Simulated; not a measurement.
# F5AuO2, PBE: a self-consistent calculation at fixed positions

Program: an electronic-structure code (development build), plane waves with its own PAW datasets. The cell is a crystal's, with a point defect. It was generated, and needn't be a real material.

## Input

Lengths are in Å, energies in eV and positions fractional. Keys for the starting density, mixing and convergence are left out.

```yaml
crystal:
  lattice:
    - [4.805965, -0.060544, 0.013829]
    - [-1.074834, 4.879441, 0.088751]
    - [-0.027664, -0.924653, 4.758888]
  atoms:
    - { symbol: F, position: [0.67786, 0.050244, 0.784804] }
    - { symbol: Au, position: [0.003297, 0.994683, 0.99987] }
    - { symbol: F, position: [0.226434, 0.307766, 0.905901] }
    - { symbol: F, position: [0.780193, 0.682179, 0.08863] }
    - { symbol: O, position: [0.454531, 0.567312, 0.436556] }
    - { symbol: O, position: [0.543401, 0.441442, 0.552366] }
    - { symbol: F, position: [0.084356, 0.772585, 0.674848] }
    - { symbol: F, position: [0.927065, 0.230641, 0.328021] }
kpoints:
  mp_grid: { grid: [4, 4, 4], shift: [0.0, 0.0, 0.0] }
magnetization:
  spin_polarized: false
scf:
  occupations: { method: methfessel_paxton, width: 0.0118 }
  lower_state_search: "off"
hamiltonian:
  pseudopotentials: { kind: paw }
  xc: pbe
basis:
  ecutwfc: 420
```

## Result

- Free energy: -18309.9903 eV per cell, -2288.7488 eV per atom (its zero depends on the PAW datasets)
- Energy extrapolated to zero smearing: -18309.9903 eV per cell
- Valence electrons: 66
- k-points at the start of the run: 36
- Spin: not polarised

Electrons near each atom are the smooth valence density's integral over a sphere (radii in Å: F 0.96, Au 1.40, O 0.95). The spheres may overlap, only waves up to 11 Å⁻¹ are summed, and the values aren't ionic charges.

| Atom | Electrons |
|---|---|
| F 1 | 6.61 |
| Au 2 | 18.96 |
| F 3 | 6.75 |
| F 4 | 6.76 |
| O 5 | 6.31 |
| O 6 | 6.31 |
| F 7 | 6.70 |
| F 8 | 6.68 |

Long-wave Fourier components of the smooth valence density, as its integral over the cell times exp(-iG·r), in electrons:

| h k l | d, Å | Re | Im |
|---|---|---|---|
| 0 1 0 | 4.794 | 8.60 | -1.42 |
| 0 0 1 | 4.776 | 11.8 | 6.20 |
| 1 0 0 | 4.677 | 15.8 | 4.94 |
| 1 -1 0 | 3.816 | 22.3 | 3.45 |
| 0 1 -1 | 3.719 | 19.1 | -6.10 |
| 1 0 -1 | 3.410 | 11.8 | 3.52 |
| 1 0 1 | 3.276 | 21.3 | -1.37 |
| 1 -1 1 | 3.146 | 18.6 | -4.46 |
| 0 1 1 | 3.125 | 14.5 | 5.53 |
| 1 1 0 | 3.018 | 14.6 | 4.95 |
| 1 -1 -1 | 2.840 | 9.66 | 3.19 |
| 1 1 -1 | 2.721 | 5.83 | 2.17 |
| 1 1 1 | 2.409 | -20.4 | 0.67 |
| 0 2 0 | 2.397 | 2.05 | -2.61 |

This state isn't known to be the ground state.
